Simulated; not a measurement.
# Ta4Sn8, a composed functional: a self-consistent calculation at fixed positions

Program: an electronic-structure code (development build), plane waves with its own PAW datasets. The cell is disordered. It was generated, and needn't be a real material.

## Input

Lengths are in Å, energies in eV and positions fractional. Keys for the starting density, mixing and convergence are left out.

```yaml
crystal:
  lattice:
    - [7.643936, -0.54048, 1.225816]
    - [-1.366349, 6.305738, -1.068908]
    - [1.616719, -0.992465, 6.119316]
  atoms:
    - { symbol: Ta, position: [0.138915, 0.975829, 0.653081] }
    - { symbol: Ta, position: [0.809727, 0.202382, 0.74298] }
    - { symbol: Ta, position: [0.658156, 0.31764, 0.442559] }
    - { symbol: Ta, position: [0.384615, 0.760074, 0.154817] }
    - { symbol: Sn, position: [0.076858, 0.532324, 0.959517] }
    - { symbol: Sn, position: [0.378067, 0.305884, 0.897357] }
    - { symbol: Sn, position: [0.396518, 0.742435, 0.672511] }
    - { symbol: Sn, position: [0.003833, 0.932967, 0.274023] }
    - { symbol: Sn, position: [0.340775, 0.213993, 0.288499] }
    - { symbol: Sn, position: [0.676877, 0.566321, 0.150253] }
    - { symbol: Sn, position: [0.065881, 0.401135, 0.322808] }
    - { symbol: Sn, position: [0.787527, 0.951269, 0.04129] }
kpoints:
  mp_grid: { grid: [3, 3, 3], shift: [0.0, 0.0, 0.5] }
magnetization:
  spin_polarized: false
scf:
  occupations: { method: fermi_dirac }
  lower_state_search: "off"
hamiltonian:
  pseudopotentials: { kind: paw }
  xc: { exchange: { rpw86: 0.27, rpbe: 0.73 }, correlation: lyp }
basis:
  ecutwfc: 420
```

## Result

- Free energy: -88101.7066 eV per cell, -7341.8089 eV per atom (its zero depends on the PAW datasets)
- Energy extrapolated to zero smearing: -88101.5368 eV per cell
- Valence electrons: 164
- k-points at the start of the run: 14
- Spin: not polarised

Electrons near each atom are the smooth valence density's integral over a sphere (radii in Å: Ta 1.40, Sn 1.40). The spheres may overlap, only waves up to 11 Å⁻¹ are summed, and the values aren't ionic charges.

| Atom | Electrons |
|---|---|
| Ta 1 | 11.08 |
| Ta 2 | 11.06 |
| Ta 3 | 11.10 |
| Ta 4 | 11.20 |
| Sn 5 | 12.57 |
| Sn 6 | 12.60 |
| Sn 7 | 12.32 |
| Sn 8 | 12.56 |
| Sn 9 | 12.65 |
| Sn 10 | 12.58 |
| Sn 11 | 12.57 |
| Sn 12 | 12.61 |

Long-wave Fourier components of the smooth valence density, as its integral over the cell times exp(-iG·r), in electrons:

| h k l | d, Å | Re | Im |
|---|---|---|---|
| 1 0 0 | 6.964 | 3.39 | -10.6 |
| 0 1 0 | 6.008 | -1.96 | -9.85 |
| 0 0 1 | 5.625 | 13.2 | -18.8 |
| 1 0 1 | 5.356 | 3.19 | 0.88 |
| 1 -1 1 | 5.129 | -0.82 | -4.32 |
| 1 -1 0 | 5.013 | 4.50 | 3.02 |
| 0 1 -1 | 4.806 | -10.4 | 5.23 |
| 1 1 0 | 4.194 | 13.9 | 1.03 |
| 1 0 -1 | 3.790 | -4.18 | 8.96 |
| 2 -1 1 | 3.677 | 1.01 | 2.35 |
| 0 1 1 | 3.643 | -6.49 | 16.3 |
| 2 0 1 | 3.550 | -15.8 | 4.91 |
| 2 0 0 | 3.482 | -3.39 | 6.95 |
| 1 1 1 | 3.388 | -16.2 | 31.3 |

This state isn't known to be the ground state.
